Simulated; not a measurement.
# Mg4Ge2O8, a composed functional: a self-consistent calculation at fixed positions

Program: an electronic-structure code (development build), plane waves with its own PAW datasets. The cell matches entry 9010486 of the Crystallography Open Database, at 0.999 times its volume per atom.

## Input

Lengths are in Å, energies in eV and positions fractional. Keys for the starting density, mixing and convergence are left out.

```yaml
crystal:
  lattice:
    - [0.0, 4.121192, 4.121192]
    - [4.121192, 0.0, 4.121192]
    - [4.121192, 4.121192, 0.0]
  atoms:
    - { symbol: Mg, position: [0.0, 0.0, 0.0] }
    - { symbol: Mg, position: [0.5, 0.0, 0.0] }
    - { symbol: Mg, position: [0.0, 0.0, 0.5] }
    - { symbol: Mg, position: [0.0, 0.5, 0.0] }
    - { symbol: Ge, position: [0.625, 0.625, 0.625] }
    - { symbol: Ge, position: [0.375, 0.375, 0.375] }
    - { symbol: O, position: [0.7498, 0.7498, 0.2506] }
    - { symbol: O, position: [0.2502, 0.7494, 0.2502] }
    - { symbol: O, position: [0.7498, 0.7498, 0.7498] }
    - { symbol: O, position: [0.7494, 0.2502, 0.2502] }
    - { symbol: O, position: [0.7498, 0.2506, 0.7498] }
    - { symbol: O, position: [0.2502, 0.2502, 0.7494] }
    - { symbol: O, position: [0.2506, 0.7498, 0.7498] }
    - { symbol: O, position: [0.2502, 0.2502, 0.2502] }
kpoints:
  mp_grid: { grid: [4, 4, 4], shift: [0.0, 0.0, 0.0] }
magnetization:
  spin_polarized: false
scf:
  occupations: { method: cold, width: 0.0412 }
  lower_state_search: "off"
hamiltonian:
  pseudopotentials: { kind: paw }
  xc:
    exchange: { pbe: { weight: 1.0, kappa: 0.94, mu: 0.2143 } }
    correlation: pbe
basis:
  ecutwfc: 420
```

## Result

- Free energy: -20835.9162 eV per cell, -1488.2797 eV per atom (its zero depends on the PAW datasets)
- Energy extrapolated to zero smearing: -20835.9162 eV per cell
- Valence electrons: 116
- k-points at the start of the run: 8
- Spin: not polarised

Electrons near each atom are the smooth valence density's integral over a sphere (radii in Å: Mg 1.40, Ge 1.40, O 0.95). The spheres may overlap, only waves up to 11 Å⁻¹ are summed, and the values aren't ionic charges.

| Atom | Electrons |
|---|---|
| Mg 1 | 9.85 |
| Mg 2 | 9.85 |
| Mg 3 | 9.85 |
| Mg 4 | 9.85 |
| Ge 5 | 14.67 |
| Ge 6 | 14.67 |
| O 7 | 5.82 |
| O 8 | 5.82 |
| O 9 | 5.82 |
| O 10 | 5.82 |
| O 11 | 5.82 |
| O 12 | 5.82 |
| O 13 | 5.82 |
| O 14 | 5.82 |

Long-wave Fourier components of the smooth valence density, as its integral over the cell times exp(-iG·r), in electrons:

| h k l | d, Å | Re | Im |
|---|---|---|---|
| 1 1 1 | 4.759 | -0.36 | 0.00 |
| 0 0 1 | 4.759 | 0.36 | 0.00 |
| 0 1 0 | 4.759 | 0.36 | 0.00 |
| 1 0 0 | 4.759 | 0.36 | 0.00 |
| 0 1 -1 | 2.914 | 18.4 | 0.00 |
| 1 0 -1 | 2.914 | 18.4 | 0.00 |
| 1 1 2 | 2.914 | -18.4 | 0.00 |
| 1 2 1 | 2.914 | -18.4 | 0.00 |
| 1 -1 0 | 2.914 | 18.4 | 0.00 |
| 2 1 1 | 2.914 | -18.4 | 0.00 |
| 0 1 2 | 2.485 | 25.2 | 0.00 |
| 0 2 1 | 2.485 | 25.2 | 0.00 |
| 1 0 2 | 2.485 | 25.2 | 0.00 |
| 1 1 -1 | 2.485 | -25.2 | 0.00 |

This state isn't known to be the ground state.
